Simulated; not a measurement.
# PbNiS6, PBE: a self-consistent calculation at fixed positions

Program: an electronic-structure code (development build), plane waves with its own PAW datasets. The cell is a known structure type with other elements put in, at an estimated volume. It was generated, and needn't be a real material.

## Input

Lengths are in Å, energies in eV and positions fractional. Keys for the starting density, mixing and convergence are left out.

```yaml
crystal:
  lattice:
    - [3.017661, 5.22674, 0.0]
    - [-3.017661, 5.22674, 0.0]
    - [0.0, -3.484489, 5.405923]
  atoms:
    - { symbol: Pb, position: [0.5, 0.5, 0.5] }
    - { symbol: Ni, position: [0.0, 0.0, 0.0] }
    - { symbol: S, position: [0.239, 0.619, 0.76] }
    - { symbol: S, position: [0.902, 0.239, 0.76] }
    - { symbol: S, position: [0.619, 0.902, 0.76] }
    - { symbol: S, position: [0.761, 0.381, 0.24] }
    - { symbol: S, position: [0.098, 0.761, 0.24] }
    - { symbol: S, position: [0.381, 0.098, 0.24] }
kpoints:
  mp_grid: { grid: [4, 4, 4], shift: [0.0, 0.0, 0.5] }
magnetization:
  spin_polarized: false
scf:
  occupations: { method: fermi_dirac }
  lower_state_search: "off"
hamiltonian:
  pseudopotentials: { kind: paw }
  xc: pbe
basis:
  ecutwfc: 420
```

## Result

- Free energy: -23152.8522 eV per cell, -2894.1065 eV per atom (its zero depends on the PAW datasets)
- Energy extrapolated to zero smearing: -23152.6818 eV per cell
- Valence electrons: 68
- k-points at the start of the run: 12
- Spin: not polarised

Electrons near each atom are the smooth valence density's integral over a sphere (radii in Å: Pb 1.40, Ni 1.38, S 1.32). The spheres may overlap, only waves up to 11 Å⁻¹ are summed, and the values aren't ionic charges.

| Atom | Electrons |
|---|---|
| Pb 1 | 12.41 |
| Ni 2 | 18.06 |
| S 3 | 5.14 |
| S 4 | 5.14 |
| S 5 | 5.14 |
| S 6 | 5.14 |
| S 7 | 5.14 |
| S 8 | 5.14 |

Long-wave Fourier components of the smooth valence density, as its integral over the cell times exp(-iG·r), in electrons:

| h k l | d, Å | Re | Im |
|---|---|---|---|
| 0 0 1 | 5.406 | 6.87 | 0.00 |
| 0 1 0 | 4.975 | 6.61 | 0.00 |
| 1 0 0 | 4.975 | 6.61 | 0.00 |
| 1 1 -1 | 4.975 | 6.61 | 0.00 |
| 0 1 -1 | 4.393 | 27.5 | 0.00 |
| 1 0 -1 | 4.393 | 27.5 | 0.00 |
| 1 1 0 | 4.393 | 27.5 | 0.00 |
| 0 1 1 | 3.204 | 20.3 | 0.00 |
| 1 1 -2 | 3.204 | 20.3 | 0.00 |
| 1 0 1 | 3.204 | 20.3 | 0.00 |
| 1 2 -1 | 3.018 | 13.6 | 0.00 |
| 1 -1 0 | 3.018 | 13.6 | 0.00 |
| 2 1 -1 | 3.018 | 13.6 | 0.00 |
| 0 1 -2 | 2.756 | 5.64 | 0.00 |

This state isn't known to be the ground state.
